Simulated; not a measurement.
# FeSi2Br4, PBE: a self-consistent calculation at fixed positions

Program: an electronic-structure code (development build), plane waves with its own PAW datasets. The cell is a known structure type with other elements put in, at an estimated volume. It was generated, and needn't be a real material.

## Input

Lengths are in Å, energies in eV and positions fractional. Keys for the starting density, mixing and convergence are left out.

```yaml
crystal:
  lattice:
    - [3.952786, 0.0, 0.0]
    - [-1.976393, 3.423217, 0.0]
    - [0.0, 0.0, 13.041815]
  atoms:
    - { symbol: Fe, position: [0.0, 0.0, 0.5] }
    - { symbol: Si, position: [0.3333, 0.6667, 0.2092] }
    - { symbol: Si, position: [0.6667, 0.3333, 0.7908] }
    - { symbol: Br, position: [0.3333, 0.6667, 0.8694] }
    - { symbol: Br, position: [0.6667, 0.3333, 0.1306] }
    - { symbol: Br, position: [0.3333, 0.6667, 0.3927] }
    - { symbol: Br, position: [0.6667, 0.3333, 0.6073] }
kpoints:
  mp_grid: { grid: [5, 5, 2], shift: [0.0, 0.0, 0.5] }
magnetization:
  spin_polarized: false
scf:
  occupations: { method: fermi_dirac }
  lower_state_search: "off"
hamiltonian:
  pseudopotentials: { kind: paw }
  xc: pbe
basis:
  ecutwfc: 420
```

## Result

- Free energy: -16879.8141 eV per cell, -2411.4020 eV per atom (its zero depends on the PAW datasets)
- Energy extrapolated to zero smearing: -16879.6602 eV per cell
- Valence electrons: 52
- k-points at the start of the run: 15
- Spin: not polarised

Electrons near each atom are the smooth valence density's integral over a sphere (radii in Å: Fe 1.40, Si 1.40, Br 1.40). The spheres may overlap, only waves up to 11 Å⁻¹ are summed, and the values aren't ionic charges.

| Atom | Electrons |
|---|---|
| Fe 1 | 15.25 |
| Si 2 | 3.18 |
| Si 3 | 3.18 |
| Br 4 | 6.18 |
| Br 5 | 6.18 |
| Br 6 | 6.15 |
| Br 7 | 6.15 |

Long-wave Fourier components of the smooth valence density, as its integral over the cell times exp(-iG·r), in electrons:

| h k l | d, Å | Re | Im |
|---|---|---|---|
| 0 0 1 | 13.042 | -15.1 | 0.00 |
| 0 0 2 | 6.521 | 11.3 | 0.00 |
| 0 0 3 | 4.347 | -19.4 | 0.00 |
| 0 1 0 | 3.423 | 3.90 | 0.00 |
| 1 0 0 | 3.423 | 3.90 | 0.00 |
| 1 -1 0 | 3.423 | 3.89 | 0.00 |
| 0 1 1 | 3.311 | -10.5 | 0.00 |
| 0 1 -1 | 3.311 | -13.6 | 0.00 |
| 1 0 1 | 3.311 | -13.6 | 0.00 |
| 1 0 -1 | 3.311 | -10.5 | 0.00 |
| 1 -1 1 | 3.311 | -10.5 | 0.00 |
| 1 -1 -1 | 3.311 | -13.6 | 0.00 |
| 0 0 4 | 3.260 | 0.94 | 0.00 |
| 0 1 2 | 3.031 | 3.12 | 0.00 |

This state isn't known to be the ground state.
